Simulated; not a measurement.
# ScAs, PBE: a self-consistent calculation at fixed positions

Program: an electronic-structure code (development build), plane waves with its own PAW datasets. The cell is a known structure type with other elements put in, then strained and with its atoms displaced. It was generated, and needn't be a real material.

## Input

Lengths are in Å, energies in eV and positions fractional. Keys for the starting density, mixing and convergence are left out.

```yaml
crystal:
  lattice:
    - [-0.012038, 2.68837, 2.708538]
    - [2.699571, -0.004418, 2.700919]
    - [2.698676, 2.679854, -0.003523]
  atoms:
    - { symbol: Sc, position: [0.486485, 0.476883, 0.512069] }
    - { symbol: As, position: [0.007075, 0.00031, 0.000335] }
kpoints:
  mp_grid: { grid: [6, 6, 6], shift: [0.5, 0.0, 0.5] }
magnetization:
  spin_polarized: false
scf:
  occupations: { method: cold, width: 0.2465 }
  lower_state_search: "off"
hamiltonian:
  pseudopotentials: { kind: paw }
  xc: pbe
basis:
  ecutwfc: 420
```

## Result

- Free energy: -6994.6361 eV per cell, -3497.3181 eV per atom (its zero depends on the PAW datasets)
- Energy extrapolated to zero smearing: -6994.6367 eV per cell
- Valence electrons: 26
- k-points at the start of the run: 108
- Spin: not polarised

Electrons near each atom are the smooth valence density's integral over a sphere (radii in Å: Sc 1.40, As 1.40). The spheres may overlap, only waves up to 11 Å⁻¹ are summed, and the values aren't ionic charges.

| Atom | Electrons |
|---|---|
| Sc 1 | 9.65 |
| As 2 | 14.35 |

Long-wave Fourier components of the smooth valence density, as its integral over the cell times exp(-iG·r), in electrons:

| h k l | d, Å | Re | Im |
|---|---|---|---|
| 1 0 0 | 3.128 | 3.89 | -1.03 |
| 0 1 0 | 3.116 | 3.94 | -0.97 |
| 0 0 1 | 3.115 | 3.89 | 0.48 |
| 1 1 1 | 3.109 | 3.94 | -1.52 |
| 1 1 0 | 2.707 | 15.0 | 0.87 |
| 0 1 1 | 2.705 | 15.1 | 0.36 |
| 1 0 1 | 2.686 | 15.0 | -0.38 |
| 1 0 -1 | 1.917 | 10.6 | 0.32 |
| 1 -1 0 | 1.911 | 10.6 | -0.52 |
| 1 2 1 | 1.909 | 10.4 | 0.78 |
| 2 1 1 | 1.908 | 10.4 | 0.27 |
| 0 1 -1 | 1.905 | 10.5 | 0.83 |
| 1 1 2 | 1.902 | 10.5 | -0.05 |
| 1 -1 -1 | 1.635 | 2.70 | -0.29 |

This state isn't known to be the ground state.
